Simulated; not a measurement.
# Y2Os2Al2, PBE: a self-consistent calculation at fixed positions

Program: an electronic-structure code (development build), plane waves with its own PAW datasets. The cell is a known structure type with other elements put in, at an estimated volume. It was generated, and needn't be a real material.

## Input

Lengths are in Å, energies in eV and positions fractional. Keys for the starting density, mixing and convergence are left out.

```yaml
crystal:
  lattice:
    - [4.012413, 0.0, 0.0]
    - [2.006207, -5.171044, 0.0]
    - [0.0, 0.0, -5.710537]
  atoms:
    - { symbol: "Y", position: [0.3099, 0.3802, 0.75] }
    - { symbol: "Y", position: [0.6901, 0.6198, 0.25] }
    - { symbol: Os, position: [0.6058, 0.7884, 0.75] }
    - { symbol: Os, position: [0.3942, 0.2116, 0.25] }
    - { symbol: Al, position: [0.0, 0.0, 0.0] }
    - { symbol: Al, position: [0.0, 0.0, 0.5] }
kpoints:
  mp_grid: { grid: [5, 4, 3], shift: [0.5, 0.5, 0.5] }
magnetization:
  spin_polarized: false
scf:
  occupations: { method: fermi_dirac }
  lower_state_search: "off"
hamiltonian:
  pseudopotentials: { kind: paw }
  xc: pbe
basis:
  ecutwfc: 420
```

## Result

- Free energy: -31543.1217 eV per cell, -5257.1870 eV per atom (its zero depends on the PAW datasets)
- Energy extrapolated to zero smearing: -31543.0534 eV per cell
- Valence electrons: 60
- k-points at the start of the run: 20
- Spin: not polarised

Electrons near each atom are the smooth valence density's integral over a sphere (radii in Å: Y 1.40, Os 1.40, Al 1.40). The spheres may overlap, only waves up to 11 Å⁻¹ are summed, and the values aren't ionic charges.

| Atom | Electrons |
|---|---|
| Y 1 | 9.01 |
| Y 2 | 9.01 |
| Os 3 | 14.87 |
| Os 4 | 14.87 |
| Al 5 | 2.23 |
| Al 6 | 2.23 |

Long-wave Fourier components of the smooth valence density, as its integral over the cell times exp(-iG·r), in electrons:

| h k l | d, Å | Re | Im |
|---|---|---|---|
| 0 1 0 | 5.171 | -2.30 | 0.00 |
| 0 1 1 | 3.833 | -12.7 | 0.00 |
| 0 1 -1 | 3.833 | 12.7 | 0.00 |
| 1 0 0 | 3.741 | -20.3 | 0.00 |
| 1 1 0 | 3.741 | -20.3 | 0.00 |
| 1 0 1 | 3.129 | -1.44 | 0.00 |
| 1 0 -1 | 3.129 | 1.44 | 0.00 |
| 1 1 1 | 3.129 | 1.44 | 0.00 |
| 1 1 -1 | 3.129 | -1.44 | 0.00 |
| 0 0 2 | 2.855 | -26.3 | 0.00 |
| 1 2 0 | 2.615 | 14.8 | 0.00 |
| 1 -1 0 | 2.615 | 14.8 | 0.00 |
| 0 2 0 | 2.586 | -12.5 | 0.00 |
| 0 1 2 | 2.499 | 2.77 | 0.00 |

This state isn't known to be the ground state.
